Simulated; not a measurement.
# Zn6Pr2P6, a composed functional: a self-consistent calculation at fixed positions

Program: an electronic-structure code (development build), plane waves with its own PAW datasets. The cell is a known structure type with other elements put in, at an estimated volume. It was generated, and needn't be a real material.

## Input

Lengths are in Å, energies in eV and positions fractional. Keys for the starting density, mixing and convergence are left out.

```yaml
crystal:
  lattice:
    - [3.962511, 0.0, 0.0]
    - [-1.981255, 3.431637, 0.0]
    - [0.0, 0.0, 19.41491]
  atoms:
    - { symbol: Zn, position: [0.3333, 0.6667, 0.12724] }
    - { symbol: Zn, position: [0.6666, 0.3333, 0.62724] }
    - { symbol: Zn, position: [0.3333, 0.6667, 0.37276] }
    - { symbol: Zn, position: [0.6667, 0.3334, 0.87276] }
    - { symbol: Pr, position: [0.0, 0.0, 0.0] }
    - { symbol: Pr, position: [0.0, 0.0, 0.5] }
    - { symbol: P, position: [0.3333, 0.6667, 0.57775] }
    - { symbol: P, position: [0.6666, 0.3333, 0.07775] }
    - { symbol: P, position: [0.3333, 0.6667, 0.92225] }
    - { symbol: P, position: [0.6667, 0.3334, 0.42225] }
    - { symbol: Zn, position: [0.3333, 0.6667, 0.75] }
    - { symbol: Zn, position: [0.6666, 0.3333, 0.25] }
    - { symbol: P, position: [0.3333, 0.6667, 0.25] }
    - { symbol: P, position: [0.6666, 0.3333, 0.75] }
kpoints:
  mp_grid: { grid: [5, 5, 1], shift: [0.0, 0.0, 0.0] }
magnetization:
  spin_polarized: false
scf:
  occupations: { method: fermi_dirac }
  lower_state_search: "off"
hamiltonian:
  pseudopotentials: { kind: paw }
  xc: { exchange: rpw86, correlation: pbe }
basis:
  ecutwfc: 420
```

## Result

- Free energy: -38695.8204 eV per cell, -2763.9872 eV per atom (its zero depends on the PAW datasets)
- Energy extrapolated to zero smearing: -38695.4211 eV per cell
- Valence electrons: 128
- k-points at the start of the run: 13
- Spin: not polarised

Electrons near each atom are the smooth valence density's integral over a sphere (radii in Å: Zn 1.40, Pr 1.40, P 1.39). The spheres may overlap, only waves up to 11 Å⁻¹ are summed, and the values aren't ionic charges.

| Atom | Electrons |
|---|---|
| Zn 1 | 11.35 |
| Zn 2 | 11.35 |
| Zn 3 | 11.35 |
| Zn 4 | 11.35 |
| Pr 5 | 10.65 |
| Pr 6 | 10.65 |
| P 7 | 4.77 |
| P 8 | 4.77 |
| P 9 | 4.77 |
| P 10 | 4.77 |
| Zn 11 | 11.52 |
| Zn 12 | 11.52 |
| P 13 | 4.85 |
| P 14 | 4.85 |

Long-wave Fourier components of the smooth valence density, as its integral over the cell times exp(-iG·r), in electrons:

| h k l | d, Å | Re | Im |
|---|---|---|---|
| 0 0 2 | 9.707 | 0.42 | 0.00 |
| 0 0 4 | 4.854 | -0.24 | 0.00 |
| 0 1 0 | 3.432 | -20.8 | 0.00 |
| 1 0 0 | 3.432 | -20.8 | -0.01 |
| 1 -1 0 | 3.432 | -20.8 | -0.01 |
| 0 1 1 | 3.379 | 6.96 | 0.00 |
| 0 1 -1 | 3.379 | -6.97 | 0.00 |
| 1 0 1 | 3.379 | -6.96 | 0.00 |
| 1 0 -1 | 3.379 | 6.97 | 0.00 |
| 1 -1 1 | 3.379 | 6.96 | 0.00 |
| 1 -1 -1 | 3.379 | -6.96 | 0.00 |
| 0 0 6 | 3.236 | -14.9 | 0.00 |
| 0 1 2 | 3.235 | 21.3 | -0.01 |
| 0 1 -2 | 3.235 | 21.3 | 0.01 |

This state isn't known to be the ground state.
